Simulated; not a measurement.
# Cu2Yb2As4, a composed functional: a self-consistent calculation at fixed positions

Program: an electronic-structure code (development build), plane waves with its own PAW datasets. The cell is strained, with displaced atoms. It was generated, and needn't be a real material.

## Input

Lengths are in Å, energies in eV and positions fractional. Keys for the starting density, mixing and convergence are left out.

```yaml
crystal:
  lattice:
    - [3.788362, 0.050098, -0.061958]
    - [0.050098, 3.889175, 0.054497]
    - [-0.15712, 0.138199, 9.825825]
  atoms:
    - { symbol: Cu, position: [0.745344, 0.222419, 0.498873] }
    - { symbol: Cu, position: [0.257662, 0.751192, 0.502029] }
    - { symbol: Yb, position: [0.259098, 0.258232, 0.244523] }
    - { symbol: Yb, position: [0.747478, 0.724561, 0.776331] }
    - { symbol: As, position: [0.80903, 0.300464, 0.007554] }
    - { symbol: As, position: [0.219182, 0.741801, 0.998482] }
    - { symbol: As, position: [0.719616, 0.763827, 0.334229] }
    - { symbol: As, position: [0.263954, 0.291263, 0.664287] }
kpoints:
  mp_grid: { grid: [5, 5, 2], shift: [0.0, 0.0, 0.0] }
magnetization:
  spin_polarized: false
scf:
  occupations: { method: gaussian, width: 0.0316 }
  lower_state_search: "off"
hamiltonian:
  pseudopotentials: { kind: paw }
  xc: { exchange: { rpbe: 0.8, slater: 0.2 }, correlation: pbesol }
basis:
  ecutwfc: 420
```

## Result

- Free energy: -60116.2781 eV per cell, -7514.5348 eV per atom (its zero depends on the PAW datasets)
- Energy extrapolated to zero smearing: -60116.2757 eV per cell
- Valence electrons: 146
- k-points at the start of the run: 26
- Spin: not polarised

Electrons near each atom are the smooth valence density's integral over a sphere (radii in Å: Cu 1.40, Yb 1.40, As 1.40). The spheres may overlap, only waves up to 11 Å⁻¹ are summed, and the values aren't ionic charges.

| Atom | Electrons |
|---|---|
| Cu 1 | 18.72 |
| Cu 2 | 18.75 |
| Yb 3 | 22.20 |
| Yb 4 | 22.17 |
| As 5 | 14.23 |
| As 6 | 14.22 |
| As 7 | 14.35 |
| As 8 | 14.31 |

Long-wave Fourier components of the smooth valence density, as its integral over the cell times exp(-iG·r), in electrons:

| h k l | d, Å | Re | Im |
|---|---|---|---|
| 0 0 1 | 9.819 | -18.3 | -0.81 |
| 0 0 2 | 4.910 | 7.45 | 3.96 |
| 0 1 0 | 3.887 | -7.28 | 0.94 |
| 1 0 0 | 3.786 | 0.57 | -0.69 |
| 0 1 1 | 3.650 | -24.2 | -2.56 |
| 0 1 -1 | 3.579 | 11.2 | 7.66 |
| 1 0 -1 | 3.572 | 24.7 | 0.39 |
| 1 0 1 | 3.494 | -6.82 | 3.49 |
| 0 0 3 | 3.273 | 2.03 | 1.38 |
| 0 1 2 | 3.091 | -21.6 | 4.11 |
| 1 0 -2 | 3.047 | 30.7 | 1.45 |
| 0 1 -2 | 3.006 | 27.4 | -1.09 |
| 1 0 2 | 2.951 | -16.2 | -0.98 |
| 1 1 0 | 2.749 | -4.89 | -0.49 |

This state isn't known to be the ground state.
